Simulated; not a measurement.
# Ni4Ge2Y4, r2SCAN: a self-consistent calculation at fixed positions

Program: an electronic-structure code (development build), plane waves with its own PAW datasets. The cell is a known structure type with other elements put in, at an estimated volume. It was generated, and needn't be a real material.

## Input

Lengths are in Å, energies in eV and positions fractional. Keys for the starting density, mixing and convergence are left out.

```yaml
crystal:
  lattice:
    - [7.392852, 0.0, 0.0]
    - [0.0, 7.392852, 0.0]
    - [0.0, 0.0, 3.572495]
  atoms:
    - { symbol: Ni, position: [0.374, 0.874, 0.0] }
    - { symbol: Ni, position: [0.126, 0.374, 0.0] }
    - { symbol: Ni, position: [0.626, 0.126, 0.0] }
    - { symbol: Ni, position: [0.874, 0.626, 0.0] }
    - { symbol: Ge, position: [0.0, 0.0, 0.0] }
    - { symbol: Ge, position: [0.5, 0.5, 0.0] }
    - { symbol: "Y", position: [0.169, 0.669, 0.5] }
    - { symbol: "Y", position: [0.331, 0.169, 0.5] }
    - { symbol: "Y", position: [0.831, 0.331, 0.5] }
    - { symbol: "Y", position: [0.669, 0.831, 0.5] }
kpoints:
  mp_grid: { grid: [3, 3, 5], shift: [0.0, 0.0, 0.0] }
magnetization:
  spin_polarized: false
scf:
  occupations: { method: fermi_dirac }
  lower_state_search: "off"
hamiltonian:
  pseudopotentials: { kind: paw }
  xc: r2scan
basis:
  ecutwfc: 500
```

## Result

- Free energy: -47430.5023 eV per cell, -4743.0502 eV per atom (its zero depends on the PAW datasets)
- Energy extrapolated to zero smearing: -47430.3703 eV per cell
- Valence electrons: 144
- k-points at the start of the run: 9
- Spin: not polarised

Electrons near each atom are the smooth valence density's integral over a sphere (radii in Å: Ni 1.38, Ge 1.40, Y 1.40). The spheres may overlap, only waves up to 11 Å⁻¹ are summed, and the values aren't ionic charges.

| Atom | Electrons |
|---|---|
| Ni 1 | 17.66 |
| Ni 2 | 17.66 |
| Ni 3 | 17.66 |
| Ni 4 | 17.66 |
| Ge 5 | 12.76 |
| Ge 6 | 12.76 |
| Y 7 | 8.88 |
| Y 8 | 8.88 |
| Y 9 | 8.88 |
| Y 10 | 8.88 |

Long-wave Fourier components of the smooth valence density, as its integral over the cell times exp(-iG·r), in electrons:

| h k l | d, Å | Re | Im |
|---|---|---|---|
| 1 1 0 | 5.228 | -15.8 | 0.00 |
| 1 -1 0 | 5.228 | -15.8 | 0.00 |
| 0 2 0 | 3.696 | 7.35 | 0.00 |
| 2 0 0 | 3.696 | 7.35 | 0.00 |
| 0 0 1 | 3.572 | 55.2 | 0.00 |
| 1 2 0 | 3.306 | 23.3 | 0.00 |
| 1 -2 0 | 3.306 | -23.3 | 0.00 |
| 2 1 0 | 3.306 | -23.3 | 0.00 |
| 2 -1 0 | 3.306 | 23.3 | 0.00 |
| 1 1 1 | 2.950 | -2.78 | 0.00 |
| 1 1 -1 | 2.950 | -2.78 | 0.00 |
| 1 -1 1 | 2.950 | -2.78 | 0.00 |
| 1 -1 -1 | 2.950 | -2.78 | 0.00 |
| 2 2 0 | 2.614 | 22.7 | 0.00 |

This state isn't known to be the ground state.
